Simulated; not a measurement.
# Pd3S8P2, PBE: a self-consistent calculation at fixed positions

Program: an electronic-structure code (development build), plane waves with its own PAW datasets. The cell is a slab in vacuum. It was generated, and needn't be a real material.

## Input

Lengths are in Å, energies in eV and positions fractional. Keys for the starting density, mixing and convergence are left out.

```yaml
crystal:
  lattice:
    - [9.981063, 0.0, 0.0]
    - [2.356282, -6.417681, 0.0]
    - [0.0, 0.0, 18.71781649]
  atoms:
    - { symbol: Pd, position: [0.699143, 0.762105, 0.56312506] }
    - { symbol: Pd, position: [0.906665, 0.411237, 0.44626423] }
    - { symbol: Pd, position: [0.709764, 0.266028, 0.55938898] }
    - { symbol: S, position: [0.932641, 0.647046, 0.52461814] }
    - { symbol: S, position: [0.929103, 0.15999, 0.52529576] }
    - { symbol: S, position: [0.135784, 0.812467, 0.39907837] }
    - { symbol: S, position: [0.460021, 0.899271, 0.60092163] }
    - { symbol: S, position: [0.654712, 0.043247, 0.48265209] }
    - { symbol: S, position: [0.46007, 0.387311, 0.59606337] }
    - { symbol: P, position: [0.941063, 0.397625, 0.60075722] }
    - { symbol: P, position: [0.454526, 0.145825, 0.53741786] }
    - { symbol: S, position: [0.518081, 0.619915, 0.41935743] }
    - { symbol: S, position: [0.280565, 0.235178, 0.46131789] }
kpoints:
  mp_grid: { grid: [2, 3, 1], shift: [0.0, 0.0, 0.0] }
magnetization:
  spin_polarized: false
scf:
  occupations: { method: fermi_dirac }
hamiltonian:
  pseudopotentials: { kind: paw }
  xc: pbe
basis:
  ecutwfc: 420
```

## Result

- Free energy: -29639.3863 eV per cell, -2279.9528 eV per atom (its zero depends on the PAW datasets)
- Energy extrapolated to zero smearing: -29639.0897 eV per cell
- Valence electrons: 112
- k-points at the start of the run: 4
- Spin: not polarised

Electrons near each atom are the smooth valence density's integral over a sphere (radii in Å: Pd 1.40, S 1.32, P 1.39). The spheres may overlap, only waves up to 11 Å⁻¹ are summed, and the values aren't ionic charges.

| Atom | Electrons |
|---|---|
| Pd 1 | 17.32 |
| Pd 2 | 17.27 |
| Pd 3 | 17.47 |
| S 4 | 5.44 |
| S 5 | 5.62 |
| S 6 | 4.75 |
| S 7 | 5.40 |
| S 8 | 5.44 |
| S 9 | 5.42 |
| P 10 | 4.43 |
| P 11 | 5.42 |
| S 12 | 4.75 |
| S 13 | 5.10 |

Long-wave Fourier components of the smooth valence density, as its integral over the cell times exp(-iG·r), in electrons:

| h k l | d, Å | Re | Im |
|---|---|---|---|
| 0 0 1 | 18.718 | -101 | 11.6 |
| 1 0 0 | 9.370 | -2.45 | 39.8 |
| 0 0 2 | 9.359 | 71.9 | -19.4 |
| 1 0 1 | 8.378 | -10.6 | -47.7 |
| 1 0 -1 | 8.378 | 13.0 | -27.2 |
| 1 0 2 | 6.622 | 22.5 | 48.0 |
| 1 0 -2 | 6.622 | -18.6 | 13.6 |
| 1 1 0 | 6.427 | -10.6 | -14.2 |
| 0 1 0 | 6.418 | -11.4 | -12.6 |
| 0 0 3 | 6.239 | -36.2 | 21.3 |
| 1 1 1 | 6.079 | 7.38 | 9.20 |
| 1 1 -1 | 6.079 | 13.5 | 15.7 |
| 0 1 1 | 6.071 | 12.2 | 16.0 |
| 0 1 -1 | 6.071 | 8.02 | 9.43 |

This state isn't known to be the ground state.
